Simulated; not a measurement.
# Sm2Ni2, PBE: a self-consistent calculation at fixed positions

Program: an electronic-structure code (development build), plane waves with its own PAW datasets. The cell is a known structure type with other elements put in, at an estimated volume. It was generated, and needn't be a real material.

## Input

Lengths are in Å, energies in eV and positions fractional. Keys for the starting density, mixing and convergence are left out.

```yaml
crystal:
  lattice:
    - [5.029783, 0.0, 0.0]
    - [0.0, 3.137202, 0.0]
    - [0.0, 0.0, 5.362128]
  atoms:
    - { symbol: Sm, position: [0.25, 0.0, 0.182] }
    - { symbol: Sm, position: [0.75, 0.0, 0.818] }
    - { symbol: Ni, position: [0.25, 0.5, 0.672] }
    - { symbol: Ni, position: [0.75, 0.5, 0.328] }
kpoints:
  mp_grid: { grid: [4, 6, 4], shift: [0.5, 0.5, 0.5] }
magnetization:
  spin_polarized: false
scf:
  occupations: { method: fermi_dirac }
  lower_state_search: "off"
hamiltonian:
  pseudopotentials: { kind: paw }
  xc: pbe
basis:
  ecutwfc: 420
```

## Result

- Free energy: -28160.2634 eV per cell, -7040.0659 eV per atom (its zero depends on the PAW datasets)
- Energy extrapolated to zero smearing: -28159.5399 eV per cell
- Valence electrons: 68
- k-points at the start of the run: 12
- Spin: not polarised

Electrons near each atom are the smooth valence density's integral over a sphere (radii in Å: Sm 1.40, Ni 1.38). The spheres may overlap, only waves up to 11 Å⁻¹ are summed, and the values aren't ionic charges.

| Atom | Electrons |
|---|---|
| Sm 1 | 13.84 |
| Sm 2 | 13.84 |
| Ni 3 | 17.36 |
| Ni 4 | 17.36 |

Long-wave Fourier components of the smooth valence density, as the integral over the cell of the density times exp(-iG·r), in electrons:

| h k l | d, Å | Re | Im |
|---|---|---|---|
| 0 0 1 | 5.362 | -4.82 | 0.00 |
| 1 0 1 | 3.668 | 7.50 | 0.00 |
| 1 0 -1 | 3.668 | -7.50 | 0.00 |
| 0 1 0 | 3.137 | -9.82 | 0.00 |
| 0 1 1 | 2.708 | 18.5 | 0.00 |
| 0 1 -1 | 2.708 | 18.5 | 0.00 |
| 0 0 2 | 2.681 | -24.4 | 0.00 |
| 2 0 0 | 2.515 | -38.9 | 0.00 |
| 1 1 1 | 2.384 | -33.1 | 0.00 |
| 1 1 -1 | 2.384 | 33.1 | 0.00 |
| 1 -1 1 | 2.384 | -33.1 | 0.00 |
| 1 -1 -1 | 2.384 | 33.1 | 0.00 |
| 1 0 2 | 2.366 | -29.6 | 0.00 |
| 1 0 -2 | 2.366 | 29.6 | 0.00 |

This state isn't known to be the ground state. Spin polarisation was switched off, and a magnetic state may lie much lower.
